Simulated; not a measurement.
# InKCs2F6, B3LYP: a self-consistent calculation at fixed positions

Program: an electronic-structure code (development build), plane waves with its own PAW datasets. The cell is a known structure type with other elements put in, at an estimated volume. It was generated, and needn't be a real material.

## Input

Lengths are in Å, energies in eV and positions fractional. Keys for the starting density, mixing and convergence are left out.

```yaml
crystal:
  lattice:
    - [0.0, 4.522487, 4.522487]
    - [4.522487, 0.0, 4.522487]
    - [4.522487, 4.522487, 0.0]
  atoms:
    - { symbol: In, position: [0.0, 0.0, 0.0] }
    - { symbol: K, position: [0.5, 0.5, 0.5] }
    - { symbol: Cs, position: [0.25, 0.25, 0.25] }
    - { symbol: Cs, position: [0.75, 0.75, 0.75] }
    - { symbol: F, position: [0.228, 0.228, 0.772] }
    - { symbol: F, position: [0.772, 0.772, 0.228] }
    - { symbol: F, position: [0.772, 0.228, 0.228] }
    - { symbol: F, position: [0.228, 0.772, 0.772] }
    - { symbol: F, position: [0.228, 0.772, 0.228] }
    - { symbol: F, position: [0.772, 0.228, 0.772] }
kpoints:
  mp_grid: { grid: [2, 2, 2], shift: [0, 0, 0] }
magnetization:
  spin_polarized: false
scf:
  occupations: { method: gaussian, width: 0.0532 }
hamiltonian:
  pseudopotentials: { kind: paw }
  xc: b3lyp
basis:
  ecutwfc: 420
```

## Result

The hybrid ran on the mesh above. Its free energy and density were then corrected to a 4×4×4 mesh, by adding the change that a BLYP run showed between the two meshes.

- Free energy: -23406.1802 eV per cell, -2340.6180 eV per atom (its zero depends on the PAW datasets)
- Valence electrons: 82
- k-points at the start of the run: 3
- Spin: not polarised

Electrons near each atom are the smooth valence density's integral over a sphere (radii in Å: In 1.40, K 1.40, Cs 1.40, F 0.96). The spheres may overlap, only waves up to 11 Å⁻¹ are summed, and the values aren't ionic charges.

| Atom | Electrons |
|---|---|
| In 1 | 11.77 |
| K 2 | 7.96 |
| Cs 3 | 6.69 |
| Cs 4 | 6.69 |
| F 5 | 6.75 |
| F 6 | 6.75 |
| F 7 | 6.75 |
| F 8 | 6.75 |
| F 9 | 6.75 |
| F 10 | 6.75 |

Long-wave Fourier components of the smooth valence density, as its integral over the cell times exp(-iG·r), in electrons:

| h k l | d, Å | Re | Im |
|---|---|---|---|
| 0 0 1 | 5.222 | 8.58 | 0.00 |
| 0 1 0 | 5.222 | 8.58 | 0.00 |
| 1 0 0 | 5.222 | 8.58 | 0.00 |
| 1 1 1 | 5.222 | 8.58 | 0.00 |
| 0 1 1 | 4.522 | 19.1 | 0.00 |
| 1 0 1 | 4.522 | 19.1 | 0.00 |
| 1 1 0 | 4.522 | 19.1 | 0.00 |
| 0 1 -1 | 3.198 | 9.39 | 0.00 |
| 1 0 -1 | 3.198 | 9.39 | 0.00 |
| 1 1 2 | 3.198 | 9.39 | 0.00 |
| 1 2 1 | 3.198 | 9.39 | 0.00 |
| 1 -1 0 | 3.198 | 9.39 | 0.00 |
| 2 1 1 | 3.198 | 9.39 | 0.00 |
| 0 1 2 | 2.727 | 0.94 | 0.00 |

This state isn't known to be the ground state.
